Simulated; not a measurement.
# Si2TmPt2, r2SCAN: a self-consistent calculation at fixed positions

Program: an electronic-structure code (development build), plane waves with its own PAW datasets. The cell is a known structure type with other elements put in, at an estimated volume. It was generated, and needn't be a real material.

## Input

Lengths are in Å, energies in eV and positions fractional. Keys for the starting density, mixing and convergence are left out.

```yaml
crystal:
  lattice:
    - [0.0, 4.108745, 0.0]
    - [4.108745, 0.0, 0.0]
    - [2.054372, 2.054372, -4.735901]
  atoms:
    - { symbol: Si, position: [0.375, 0.375, 0.25] }
    - { symbol: Si, position: [0.625, 0.625, 0.75] }
    - { symbol: Tm, position: [0.0, 0.0, 0.0] }
    - { symbol: Pt, position: [0.75, 0.25, 0.5] }
    - { symbol: Pt, position: [0.25, 0.75, 0.5] }
kpoints:
  mp_grid: { grid: [5, 5, 4], shift: [0.0, 0.0, 0.0] }
magnetization:
  spin_polarized: false
scf:
  occupations: { method: tetrahedron }
  lower_state_search: standard
hamiltonian:
  pseudopotentials: { kind: paw }
  xc: r2scan
basis:
  ecutwfc: 500
```

## Result

- Free energy: -39278.4471 eV per cell, -7855.6894 eV per atom (its zero depends on the PAW datasets)
- Valence electrons: 67
- k-points at the start of the run: 33
- Spin: not polarised

Electrons near each atom are the smooth valence density's integral over a sphere (radii in Å: Si 1.40, Tm 1.40, Pt 1.40). The spheres may overlap, only waves up to 11 Å⁻¹ are summed, and the values aren't ionic charges.

| Atom | Electrons |
|---|---|
| Si 1 | 4.15 |
| Si 2 | 4.15 |
| Tm 3 | 20.89 |
| Pt 4 | 17.49 |
| Pt 5 | 17.49 |

Long-wave Fourier components of the smooth valence density, as its integral over the cell times exp(-iG·r), in electrons:

| h k l | d, Å | Re | Im |
|---|---|---|---|
| 0 0 1 | 4.736 | -9.77 | 0.00 |
| 0 1 0 | 3.769 | 15.1 | 0.00 |
| 0 1 1 | 3.769 | 15.2 | 0.00 |
| 1 0 0 | 3.769 | 15.1 | 0.00 |
| 1 0 1 | 3.769 | 15.2 | 0.00 |
| 1 1 1 | 2.905 | -3.75 | 0.00 |
| 1 -1 0 | 2.905 | -3.75 | 0.00 |
| 0 1 2 | 2.503 | 14.8 | 0.00 |
| 0 1 -1 | 2.503 | 14.8 | 0.00 |
| 1 0 -1 | 2.503 | 14.8 | 0.00 |
| 1 0 2 | 2.503 | 14.8 | 0.00 |
| 1 1 0 | 2.477 | 31.6 | 0.00 |
| 1 -1 1 | 2.477 | 31.6 | 0.00 |
| 1 -1 -1 | 2.477 | 31.6 | 0.00 |

This state isn't known to be the ground state.
